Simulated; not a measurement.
# Pt3Ca3Pb3, r2SCAN with spin-orbit coupling: a self-consistent calculation at fixed positions

Program: an electronic-structure code (development build), plane waves with its own PAW datasets. The cell is a known structure type with other elements put in, then strained and with its atoms displaced. It was generated, and needn't be a real material.

## Input

Lengths are in Å, energies in eV and positions fractional. Keys for the starting density, mixing and convergence are left out.

```yaml
crystal:
  lattice:
    - [7.864028, 0.01406, 0.149154]
    - [-3.919838, 6.98768, 0.000688]
    - [0.073826, 0.043017, 3.865191]
  atoms:
    - { symbol: Pt, position: [0.369309, 0.686751, 0.998538] }
    - { symbol: Pt, position: [0.720841, 0.308941, 0.97982] }
    - { symbol: Ca, position: [0.619193, 0.014879, 0.404923] }
    - { symbol: Ca, position: [0.318414, 0.40837, 0.526677] }
    - { symbol: Ca, position: [0.95768, 0.595059, 0.497278] }
    - { symbol: Pb, position: [0.246591, 0.992126, 0.031914] }
    - { symbol: Pb, position: [0.699218, 0.692699, 0.998955] }
    - { symbol: Pb, position: [0.99017, 0.257157, 0.911464] }
    - { symbol: Pt, position: [0.004543, 0.040421, 0.455291] }
kpoints:
  mp_grid: { grid: [3, 3, 5], shift: [0.5, 0.5, 0.0] }
magnetization:
  noncollinear: true
  spin_orbit: true
scf:
  occupations: { method: fermi_dirac }
hamiltonian:
  pseudopotentials: { kind: paw_fr }
  xc: r2scan
basis:
  ecutwfc: 500
```

## Result

- Free energy: -78664.8292 eV per cell, -8740.5366 eV per atom (its zero depends on the PAW datasets)
- Energy extrapolated to zero smearing: -78664.7658 eV per cell
- Valence electrons: 126
- k-points at the start of the run: 23
- Spin: spinor wavefunctions, with every site's spin moment under 0.01 μB

Electrons near each atom are the smooth valence density's integral over a sphere (radii in Å: Pt 1.40, Ca 1.40, Pb 1.40). The spheres may overlap, only waves up to 11 Å⁻¹ are summed, and the values aren't ionic charges.

| Atom | Electrons |
|---|---|
| Pt 1 | 17.04 |
| Pt 2 | 17.23 |
| Ca 3 | 8.59 |
| Ca 4 | 8.66 |
| Ca 5 | 8.48 |
| Pb 6 | 12.13 |
| Pb 7 | 12.20 |
| Pb 8 | 12.60 |
| Pt 9 | 17.17 |

Long-wave Fourier components of the smooth valence density, as its integral over the cell times exp(-iG·r), in electrons:

| h k l | d, Å | Re | Im |
|---|---|---|---|
| 0 1 0 | 6.993 | 5.14 | -5.10 |
| 1 0 0 | 6.861 | 9.21 | 4.08 |
| 1 -1 0 | 6.843 | 0.68 | 12.8 |
| 1 1 0 | 4.015 | 20.2 | -22.1 |
| 1 -2 0 | 4.005 | 10.3 | -10.9 |
| 2 -1 0 | 3.930 | 20.3 | -12.8 |
| 0 0 1 | 3.862 | 21.4 | -1.50 |
| 0 2 0 | 3.497 | -2.55 | -11.9 |
| 1 0 1 | 3.431 | -17.4 | 6.69 |
| 2 0 0 | 3.430 | -5.42 | 4.42 |
| 2 -2 0 | 3.422 | 3.24 | 10.9 |
| 0 1 1 | 3.413 | -5.03 | -5.63 |
| 1 -1 1 | 3.396 | -19.5 | -2.38 |
| 0 1 -1 | 3.350 | -15.4 | 14.2 |

This state isn't known to be the ground state.
